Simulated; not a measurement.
# K2F6Si, r2SCAN: a self-consistent calculation at fixed positions

Program: an electronic-structure code (development build), plane waves with its own PAW datasets. The cell is a crystal's, with a point defect. It was generated, and needn't be a real material.

## Input

Lengths are in Å, energies in eV and positions fractional. Keys for the starting density, mixing and convergence are left out.

```yaml
crystal:
  lattice:
    - [-0.002135, 4.071145, 4.07541]
    - [4.047009, 0.03607, 4.037204]
    - [4.089238, 4.075169, -0.006159]
  atoms:
    - { symbol: K, position: [0.259292, 0.250535, 0.279907] }
    - { symbol: K, position: [0.733241, 0.740944, 0.773509] }
    - { symbol: F, position: [0.977408, 0.99084, 0.041163] }
    - { symbol: Si, position: [0.800526, 0.209188, 0.156046] }
    - { symbol: F, position: [0.226772, 0.785021, 0.186058] }
    - { symbol: F, position: [0.183129, 0.799242, 0.787092] }
    - { symbol: F, position: [0.782336, 0.189697, 0.804524] }
    - { symbol: F, position: [0.196537, 0.18288, 0.808199] }
    - { symbol: F, position: [0.82641, 0.759305, 0.22479] }
kpoints:
  mp_grid: { grid: [4, 4, 4], shift: [0.5, 0.5, 0.5] }
magnetization:
  spin_polarized: false
scf:
  occupations: { method: fermi_dirac }
  lower_state_search: "off"
hamiltonian:
  pseudopotentials: { kind: paw }
  xc: r2scan
basis:
  ecutwfc: 500
```

## Result

- Free energy: -8568.4039 eV per cell, -952.0449 eV per atom (its zero depends on the PAW datasets)
- Energy extrapolated to zero smearing: -8568.2648 eV per cell
- Valence electrons: 64
- k-points at the start of the run: 32
- Spin: not polarised

Electrons near each atom are the smooth valence density's integral over a sphere (radii in Å: K 1.40, F 0.96, Si 1.40). The spheres may overlap, only waves up to 11 Å⁻¹ are summed, and the values aren't ionic charges.

| Atom | Electrons |
|---|---|
| K 1 | 7.86 |
| K 2 | 7.87 |
| F 3 | 7.17 |
| Si 4 | 5.65 |
| F 5 | 6.70 |
| F 6 | 6.67 |
| F 7 | 6.69 |
| F 8 | 6.68 |
| F 9 | 6.69 |

Long-wave Fourier components of the smooth valence density, as the integral over the cell of the density times exp(-iG·r), in electrons:

| h k l | d, Å | Re | Im |
|---|---|---|---|
| 0 0 1 | 4.709 | 16.2 | 2.95 |
| 1 0 0 | 4.703 | 15.4 | -3.64 |
| 1 1 1 | 4.700 | 17.6 | 4.40 |
| 0 1 0 | 4.645 | 14.8 | 5.39 |
| 0 1 1 | 4.069 | 11.5 | 4.81 |
| 1 1 0 | 4.059 | 3.91 | 0.68 |
| 1 0 1 | 4.055 | 2.76 | 0.67 |
| 1 0 -1 | 2.890 | 11.5 | 0.33 |
| 1 1 2 | 2.886 | 10.4 | -5.24 |
| 2 1 1 | 2.880 | 3.35 | 1.31 |
| 1 2 1 | 2.858 | 11.1 | 0.85 |
| 1 -1 0 | 2.858 | 10.6 | -4.35 |
| 0 1 -1 | 2.857 | 3.22 | -0.33 |
| 0 1 2 | 2.465 | 7.73 | -5.15 |

This state isn't known to be the ground state.
